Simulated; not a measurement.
# V2P2Na2O10, a composed functional: a self-consistent calculation at fixed positions

Program: an electronic-structure code (development build), plane waves with its own PAW datasets. The cell matches entry 1001468 of the Crystallography Open Database, at 1.046 times its volume per atom.

## Input

Lengths are in Å, energies in eV and positions fractional. Keys for the starting density, mixing and convergence are left out.

```yaml
crystal:
  lattice:
    - [6.62881446, 0.0, 0.0]
    - [0.0, 8.59291139, 0.0]
    - [-3.08304439, 0.0, 6.5408377]
  atoms:
    - { symbol: V, position: [0.7464, 0.2617, 0.0285] }
    - { symbol: V, position: [0.2536, 0.7617, 0.9715] }
    - { symbol: P, position: [0.2495, 0.4344, 0.2487] }
    - { symbol: P, position: [0.7505, 0.9344, 0.7513] }
    - { symbol: Na, position: [0.2473, 0.4129, 0.7167] }
    - { symbol: Na, position: [0.7527, 0.9129, 0.2833] }
    - { symbol: O, position: [0.7486, 0.1793, 0.7472] }
    - { symbol: O, position: [0.2514, 0.6793, 0.2528] }
    - { symbol: O, position: [0.8479, 0.0392, 0.1301] }
    - { symbol: O, position: [0.1521, 0.5392, 0.8699] }
    - { symbol: O, position: [0.0612, 0.3282, 0.0919] }
    - { symbol: O, position: [0.9388, 0.8282, 0.9081] }
    - { symbol: O, position: [0.6439, 0.463, 0.8664] }
    - { symbol: O, position: [0.3561, 0.963, 0.1336] }
    - { symbol: O, position: [0.4282, 0.1793, 0.8994] }
    - { symbol: O, position: [0.5718, 0.6793, 0.1006] }
kpoints:
  mp_grid: { grid: [3, 2, 3], shift: [0.5, 0.0, 0.0] }
magnetization:
  spin_polarized: false
scf:
  occupations: { method: fermi_dirac, width: 0.019 }
  lower_state_search: "off"
hamiltonian:
  pseudopotentials: { kind: paw }
  xc:
    exchange: { pbe: { weight: 1.0, kappa: 0.579, mu: 0.1128 } }
    correlation: pbe
basis:
  ecutwfc: 420
```

## Result

- Free energy: -15729.4243 eV per cell, -983.0890 eV per atom (its zero depends on the PAW datasets)
- Energy extrapolated to zero smearing: -15729.4051 eV per cell
- Valence electrons: 114
- k-points at the start of the run: 10
- Spin: not polarised

Electrons near each atom are the smooth valence density's integral over a sphere (radii in Å: V 1.40, P 1.39, Na 1.40, O 0.95). The spheres may overlap, only waves up to 11 Å⁻¹ are summed, and the values aren't ionic charges.

| Atom | Electrons |
|---|---|
| V 1 | 12.15 |
| V 2 | 12.15 |
| P 3 | 5.05 |
| P 4 | 5.05 |
| Na 5 | 8.72 |
| Na 6 | 8.72 |
| O 7 | 5.36 |
| O 8 | 5.36 |
| O 9 | 5.45 |
| O 10 | 5.45 |
| O 11 | 5.72 |
| O 12 | 5.72 |
| O 13 | 5.32 |
| O 14 | 5.32 |
| O 15 | 5.32 |
| O 16 | 5.32 |

Long-wave Fourier components of the smooth valence density, as the integral over the cell of the density times exp(-iG·r), in electrons:

| h k l | d, Å | Re | Im |
|---|---|---|---|
| 0 0 1 | 6.541 | 53.4 | 0.00 |
| 1 0 0 | 5.996 | -0.81 | 0.00 |
| 1 0 -1 | 5.828 | -1.82 | 0.00 |
| 0 1 1 | 5.205 | 12.4 | -12.6 |
| 0 1 -1 | 5.205 | -12.4 | 12.6 |
| 1 1 0 | 4.917 | 16.3 | 22.2 |
| 1 -1 0 | 4.917 | -16.3 | 22.2 |
| 1 1 -1 | 4.823 | 30.3 | -4.02 |
| 1 -1 -1 | 4.823 | -30.3 | -4.02 |
| 0 2 0 | 4.296 | -9.18 | 11.8 |
| 1 0 1 | 3.703 | 3.43 | 0.00 |
| 0 2 1 | 3.591 | -16.5 | 0.50 |
| 0 2 -1 | 3.591 | -16.5 | 0.50 |
| 1 0 -2 | 3.585 | -1.66 | 0.00 |

This state isn't known to be the ground state.
